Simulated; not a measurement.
# O2Nd2F2, PBE: a self-consistent calculation at fixed positions

Program: an electronic-structure code (development build), plane waves with its own PAW datasets. The cell is disordered. It was generated, and needn't be a real material.

## Input

Lengths are in Å, energies in eV and positions fractional. Keys for the starting density, mixing and convergence are left out.

```yaml
crystal:
  lattice:
    - [4.662247, 0.285062, 0.809521]
    - [0.626507, 5.177019, 0.116892]
    - [1.372381, -0.210008, 4.465551]
  atoms:
    - { symbol: O, position: [0.724449, 0.776909, 0.214792] }
    - { symbol: O, position: [0.273939, 0.476426, 0.023528] }
    - { symbol: Nd, position: [0.782814, 0.336217, 0.479727] }
    - { symbol: Nd, position: [0.233553, 0.926489, 0.778808] }
    - { symbol: F, position: [0.445823, 0.020863, 0.180966] }
    - { symbol: F, position: [0.568294, 0.629919, 0.009194] }
kpoints:
  mp_grid: { grid: [4, 4, 4], shift: [0.5, 0.0, 0.0] }
magnetization:
  spin_polarized: false
scf:
  occupations: { method: fermi_dirac }
  lower_state_search: "off"
hamiltonian:
  pseudopotentials: { kind: paw }
  xc: pbe
basis:
  ecutwfc: 420
```

## Result

- Free energy: -17406.1348 eV per cell, -2901.0225 eV per atom (its zero depends on the PAW datasets)
- Energy extrapolated to zero smearing: -17405.5571 eV per cell
- Valence electrons: 54
- k-points at the start of the run: 32
- Spin: not polarised

Electrons near each atom are the smooth valence density's integral over a sphere (radii in Å: O 0.95, Nd 1.40, F 0.96). The spheres may overlap, only waves up to 11 Å⁻¹ are summed, and the values aren't ionic charges.

| Atom | Electrons |
|---|---|
| O 1 | 5.51 |
| O 2 | 5.49 |
| Nd 3 | 11.50 |
| Nd 4 | 11.50 |
| F 5 | 6.70 |
| F 6 | 6.69 |

Long-wave Fourier components of the smooth valence density, as its integral over the cell times exp(-iG·r), in electrons:

| h k l | d, Å | Re | Im |
|---|---|---|---|
| 0 1 0 | 5.113 | 1.39 | 4.14 |
| 0 0 1 | 4.165 | 7.72 | -4.07 |
| 1 0 0 | 4.153 | -10.1 | 0.24 |
| 1 0 1 | 3.981 | 1.69 | -5.40 |
| 1 1 0 | 3.588 | 1.18 | -13.9 |
| 0 1 -1 | 3.362 | -1.00 | 9.02 |
| 1 1 1 | 3.330 | -1.36 | 15.6 |
| 0 1 1 | 3.111 | -1.11 | 12.0 |
| 1 -1 1 | 2.982 | 16.4 | 4.78 |
| 1 -1 0 | 2.951 | -2.71 | -3.08 |
| 0 2 0 | 2.557 | 5.24 | 5.11 |
| 1 0 -1 | 2.439 | -14.8 | -12.6 |
| 1 2 0 | 2.398 | -3.07 | -7.34 |
| 1 1 -1 | 2.354 | -7.13 | -8.25 |

This state isn't known to be the ground state.
